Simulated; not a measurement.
# Ag2O4Fe2, r2SCAN +U: a self-consistent calculation at fixed positions

Program: an electronic-structure code (development build), plane waves with its own PAW datasets. The cell is strained, with displaced atoms. It was generated, and needn't be a real material.

## Input

Lengths are in Å, energies in eV and positions fractional. Keys for the starting density, mixing and convergence are left out.

```yaml
crystal:
  lattice:
    - [4.467807, 2.585634, -0.009747]
    - [-1.468731, 2.550061, 0.013893]
    - [-1.503101, 0.862884, 6.002964]
  atoms:
    - { symbol: Ag, position: [0.99946, 0.987679, 6.6e-05] }
    - { symbol: Ag, position: [0.506494, 0.495974, 0.001182] }
    - { symbol: O, position: [0.056361, 0.846791, 0.330124] }
    - { symbol: O, position: [0.558779, 0.33645, 0.329407] }
    - { symbol: O, position: [0.441374, 0.670054, 0.6669] }
    - { symbol: O, position: [0.945861, 0.170715, 0.664864] }
    - { symbol: Fe, position: [0.25158, 0.251719, 0.49952] }
    - { symbol: Fe, position: [0.744684, 0.765744, 0.495029] }
kpoints:
  mp_grid: { grid: [4, 6, 3], shift: [0.5, 0.5, 0.5] }
magnetization:
  spin_polarized: true
scf:
  occupations: { method: fermi_dirac }
hamiltonian:
  pseudopotentials: { kind: paw }
  xc: r2scan
  hubbard:
    projectors: all-electron-ortho-atomic
    sites: [{ species: Fe, l: d, u_eff: 5.83 }]
basis:
  ecutwfc: 500
```

## Result

- Free energy: -26448.1832 eV per cell, -3306.0229 eV per atom (its zero depends on the PAW datasets)
- Energy extrapolated to zero smearing: -26448.1831 eV per cell
- Valence electrons: 94
- k-points at the start of the run: 36
- Spin: collinear
- Total spin moment of the cell: about 10.0 μB

Electrons near each atom are the smooth valence density's integral over a sphere (radii in Å: Ag 1.40, O 0.95, Fe 1.40). The spheres may overlap, only waves up to 11 Å⁻¹ are summed, and the values aren't ionic charges. The spin moments are the program's own, from other spheres that don't overlap.

| Atom | Electrons | Spin moment, μB |
|---|---|---|
| Ag 1 | 18.34 | 0.03 |
| Ag 2 | 18.36 | 0.03 |
| O 3 | 5.85 | 0.25 |
| O 4 | 5.87 | 0.25 |
| O 5 | 5.85 | 0.25 |
| O 6 | 5.84 | 0.26 |
| Fe 7 | 16.03 | 4.03 |
| Fe 8 | 16.02 | 4.00 |

Long-wave Fourier components of the smooth valence density, as the integral over the cell of the density times exp(-iG·r), in electrons:

| h k l | d, Å | Re | Im |
|---|---|---|---|
| 0 0 1 | 5.994 | -5.72 | -0.76 |
| 1 0 0 | 5.107 | -0.48 | 0.64 |
| 1 0 -1 | 4.201 | -0.11 | 0.59 |
| 1 0 1 | 3.635 | 0.96 | 0.78 |
| 0 0 2 | 2.997 | 38.3 | 0.30 |
| 0 1 1 | 2.864 | -0.99 | 0.62 |
| 0 1 0 | 2.852 | 1.14 | 0.41 |
| 1 0 -2 | 2.767 | 0.35 | 0.46 |
| 2 0 0 | 2.554 | 14.0 | -1.39 |
| 1 -1 -1 | 2.532 | 14.1 | -2.19 |
| 1 1 0 | 2.531 | 14.2 | 1.06 |
| 2 0 -1 | 2.483 | 44.3 | -0.65 |
| 1 1 1 | 2.465 | 43.4 | 0.03 |
| 1 -1 0 | 2.450 | 43.4 | -0.09 |

This state isn't known to be the ground state.
